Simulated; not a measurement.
# C3PONH6, revPBE: a self-consistent calculation at fixed positions

Program: an electronic-structure code (development build), plane waves with its own PAW datasets. The system is an isolated atom, molecule or cluster in a periodic box.

## Input

Lengths are in Å, energies in eV and positions fractional. Keys for the starting density, mixing and convergence are left out.

```yaml
crystal:
  lattice:
    - [12.015555, 0.0, 0.0]
    - [0.0, 12.77178, 0.0]
    - [0.0, 0.0, 14.639294]
  atoms:
    - { symbol: C, position: [0.416320365, 0.524286188, 0.424033048] }
    - { symbol: P, position: [0.475098706, 0.540142308, 0.538689791] }
    - { symbol: O, position: [0.617609494, 0.530904456, 0.497182531] }
    - { symbol: C, position: [0.46921699, 0.392804183, 0.566965885] }
    - { symbol: "N", position: [0.452811886, 0.372452498, 0.653594132] }
    - { symbol: C, position: [0.43082365, 0.598293101, 0.360364916] }
    - { symbol: H, position: [0.359785626, 0.450088299, 0.413454786] }
    - { symbol: H, position: [0.640214374, 0.595650281, 0.471206345] }
    - { symbol: H, position: [0.475399086, 0.338482494, 0.516892423] }
    - { symbol: H, position: [0.455524021, 0.432555853, 0.704697257] }
    - { symbol: H, position: [0.47004293, 0.661517506, 0.373236738] }
    - { symbol: H, position: [0.378427503, 0.593576372, 0.295302743] }
kpoints:
  mp_grid: { grid: [1, 1, 1], shift: [0.0, 0.0, 0.0] }
magnetization:
  spin_polarized: false
scf:
  occupations: { method: fixed }
  lower_state_search: "off"
hamiltonian:
  pseudopotentials: { kind: paw }
  xc: revpbe
basis:
  ecutwfc: 420
```

## Result

- Free energy: -2561.0383 eV per cell, -213.4199 eV per atom (its zero depends on the PAW datasets)
- Valence electrons: 34
- k-points at the start of the run: 1
- Spin: not polarised

Electrons near each atom are the smooth valence density's integral over a sphere (radii in Å: C 1.06, P 1.39, O 0.95, N 1.02, H 0.66). The spheres may overlap, only waves up to 11 Å⁻¹ are summed, and the values aren't ionic charges.

| Atom | Electrons |
|---|---|
| C 1 | 4.41 |
| P 2 | 5.17 |
| O 3 | 5.84 |
| C 4 | 4.59 |
| N 5 | 5.24 |
| C 6 | 4.65 |
| H 7 | 0.78 |
| H 8 | 1.10 |
| H 9 | 0.97 |
| H 10 | 0.86 |
| H 11 | 1.07 |
| H 12 | 0.81 |

Long-wave Fourier components of the smooth valence density, as its integral over the cell times exp(-iG·r), in electrons:

| h k l | d, Å | Re | Im |
|---|---|---|---|
| 0 0 1 | 14.639 | -26.9 | 0.73 |
| 0 1 0 | 12.772 | -28.2 | -0.52 |
| 1 0 0 | 12.016 | -29.0 | -3.70 |
| 0 1 1 | 9.624 | 29.8 | 0.05 |
| 0 1 -1 | 9.624 | 15.7 | -0.12 |
| 1 0 1 | 9.288 | 21.6 | -0.10 |
| 1 0 -1 | 9.288 | 23.8 | 2.73 |
| 1 1 0 | 8.751 | 22.7 | 3.55 |
| 1 -1 0 | 8.751 | 24.9 | 1.31 |
| 1 1 1 | 7.511 | -23.1 | -2.67 |
| 1 1 -1 | 7.511 | -12.7 | 0.57 |
| 1 -1 1 | 7.511 | -12.6 | 2.67 |
| 1 -1 -1 | 7.511 | -27.7 | -2.86 |
| 0 0 2 | 7.320 | 12.1 | -0.58 |

This state isn't known to be the ground state.
